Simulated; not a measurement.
# F12Ta2Ag, PBE: a self-consistent calculation at fixed positions

Program: an electronic-structure code (development build), plane waves with its own PAW datasets. The cell matches entry 1509318 of the Crystallography Open Database, at 1.036 times its volume per atom.

## Input

Lengths are in Å, energies in eV and positions fractional. Keys for the starting density, mixing and convergence are left out.

```yaml
crystal:
  lattice:
    - [9.15173, 0.0, 0.0]
    - [-1.35835, 2.907799, 4.557448]
    - [-0.140443, -2.622339, 4.557448]
  atoms:
    - { symbol: F, position: [0.1305, 0.73, 0.2429] }
    - { symbol: F, position: [0.8695, 0.27, 0.7571] }
    - { symbol: F, position: [0.2028, 0.2856, 0.628] }
    - { symbol: F, position: [0.7972, 0.7144, 0.372] }
    - { symbol: F, position: [0.436, 0.7349, 0.2823] }
    - { symbol: F, position: [0.564, 0.2651, 0.7177] }
    - { symbol: F, position: [0.3712, 0.2704, 0.2008] }
    - { symbol: F, position: [0.6288, 0.7296, 0.7992] }
    - { symbol: F, position: [0.081, 0.258, 0.1814] }
    - { symbol: F, position: [0.919, 0.742, 0.8186] }
    - { symbol: Ta, position: [0.2694, 0.5109, 0.2237] }
    - { symbol: Ta, position: [0.7306, 0.4891, 0.7763] }
    - { symbol: F, position: [0.2775, 0.7342, 0.8237] }
    - { symbol: F, position: [0.7225, 0.2658, 0.1763] }
    - { symbol: Ag, position: [0.0, 0.0, 0.0] }
kpoints:
  mp_grid: { grid: [2, 4, 4], shift: [0.0, 0.0, 0.0] }
magnetization:
  spin_polarized: false
scf:
  occupations: { method: fermi_dirac }
  lower_state_search: "off"
hamiltonian:
  pseudopotentials: { kind: paw }
  xc: pbe
basis:
  ecutwfc: 420
```

## Result

- Free energy: -37164.1951 eV per cell, -2477.6130 eV per atom (its zero depends on the PAW datasets)
- Energy extrapolated to zero smearing: -37164.1236 eV per cell
- Valence electrons: 129
- k-points at the start of the run: 20
- Spin: not polarised

Electrons near each atom are the smooth valence density's integral over a sphere (radii in Å: F 0.96, Ta 1.40, Ag 1.40). The spheres may overlap, only waves up to 11 Å⁻¹ are summed, and the values aren't ionic charges.

| Atom | Electrons |
|---|---|
| F 1 | 6.74 |
| F 2 | 6.74 |
| F 3 | 6.74 |
| F 4 | 6.74 |
| F 5 | 6.74 |
| F 6 | 6.74 |
| F 7 | 6.74 |
| F 8 | 6.74 |
| F 9 | 6.74 |
| F 10 | 6.74 |
| Ta 11 | 12.15 |
| Ta 12 | 12.15 |
| F 13 | 6.72 |
| F 14 | 6.72 |
| Ag 15 | 18.02 |

Long-wave Fourier components of the smooth valence density, as its integral over the cell times exp(-iG·r), in electrons:

| h k l | d, Å | Re | Im |
|---|---|---|---|
| 1 0 0 | 8.834 | 15.9 | 0.00 |
| 0 1 0 | 4.793 | -11.8 | 0.00 |
| 1 -1 0 | 4.764 | 17.1 | 0.00 |
| 0 0 1 | 4.662 | 22.5 | 0.00 |
| 0 1 1 | 4.557 | 13.5 | 0.00 |
| 2 0 0 | 4.417 | -10.2 | 0.00 |
| 1 -1 -1 | 4.327 | -8.91 | 0.00 |
| 1 0 1 | 4.300 | -9.25 | 0.00 |
| 1 0 -1 | 3.967 | 39.4 | 0.00 |
| 1 1 1 | 3.820 | 38.1 | 0.00 |
| 1 1 0 | 3.817 | 16.7 | 0.00 |
| 2 -1 0 | 3.774 | 37.7 | 0.00 |
| 2 -1 -1 | 3.444 | 19.3 | 0.00 |
| 2 0 1 | 3.375 | 16.9 | 0.00 |

This state isn't known to be the ground state.
